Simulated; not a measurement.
# BaPAg2Se4, Hartree-Fock: a self-consistent calculation at fixed positions

Program: an electronic-structure code (development build), plane waves with its own PAW datasets. The cell is a known structure type with other elements put in, then strained and with its atoms displaced. It was generated, and needn't be a real material.

## Input

Lengths are in Å, energies in eV and positions fractional. Keys for the starting density, mixing and convergence are left out.

```yaml
crystal:
  lattice:
    - [-3.398501, 3.809586, 4.095963]
    - [3.63956, -3.672931, 4.178769]
    - [3.503103, 3.772177, -3.973045]
  atoms:
    - { symbol: Ba, position: [0.001161, 0.944516, 0.961194] }
    - { symbol: P, position: [0.525328, 0.511687, 0.015697] }
    - { symbol: Ag, position: [0.688076, 0.220959, 0.495196] }
    - { symbol: Ag, position: [0.315548, 0.801379, 0.517338] }
    - { symbol: Se, position: [0.525159, 0.50567, 0.367602] }
    - { symbol: Se, position: [0.137454, 0.099868, 0.590568] }
    - { symbol: Se, position: [0.487565, 0.924999, 0.052283] }
    - { symbol: Se, position: [0.881889, 0.482317, 0.033901] }
kpoints:
  mp_grid: { grid: [2, 2, 2], shift: [0, 0, 0] }
magnetization:
  spin_polarized: false
scf:
  occupations: { method: fermi_dirac }
hamiltonian:
  pseudopotentials: { kind: paw }
  xc: hf
basis:
  ecutwfc: 420
```

## Result

The hybrid ran on the mesh above. Its free energy and density were then corrected to a 3×3×4 mesh, by adding the change that a PBE run showed between the two meshes.

- Free energy: -43413.3602 eV per cell, -5426.6700 eV per atom (its zero depends on the PAW datasets)
- Valence electrons: 117
- k-points at the start of the run: 8
- Spin: not polarised

Electrons near each atom are the smooth valence density's integral over a sphere (radii in Å: Ba 1.40, P 1.39, Ag 1.40, Se 1.40). The spheres may overlap, only waves up to 11 Å⁻¹ are summed, and the values aren't ionic charges.

| Atom | Electrons |
|---|---|
| Ba 1 | 7.28 |
| P 2 | 4.18 |
| Ag 3 | 18.10 |
| Ag 4 | 18.06 |
| Se 5 | 15.15 |
| Se 6 | 14.97 |
| Se 7 | 15.06 |
| Se 8 | 15.06 |

Long-wave Fourier components of the smooth valence density, as its integral over the cell times exp(-iG·r), in electrons:

| h k l | d, Å | Re | Im |
|---|---|---|---|
| 1 0 0 | 5.674 | -18.1 | 0.53 |
| 0 1 0 | 5.558 | 7.20 | -0.96 |
| 0 1 -1 | 5.498 | -11.4 | -3.46 |
| 0 0 1 | 5.263 | -17.4 | -7.71 |
| 1 0 -1 | 5.252 | 3.10 | -2.83 |
| 1 -1 0 | 5.126 | -19.7 | -12.2 |
| 1 1 -1 | 4.131 | -46.3 | 1.34 |
| 1 -1 1 | 3.788 | -3.20 | 3.64 |
| 1 -1 -1 | 3.566 | -4.55 | -2.09 |
| 1 1 0 | 3.356 | 22.2 | -29.7 |
| 0 2 -1 | 3.248 | 27.4 | 31.2 |
| 1 0 1 | 3.193 | 20.1 | 27.6 |
| 2 0 -1 | 3.186 | 24.5 | 36.2 |
| 1 1 -2 | 3.153 | 28.4 | -36.6 |

This state isn't known to be the ground state.
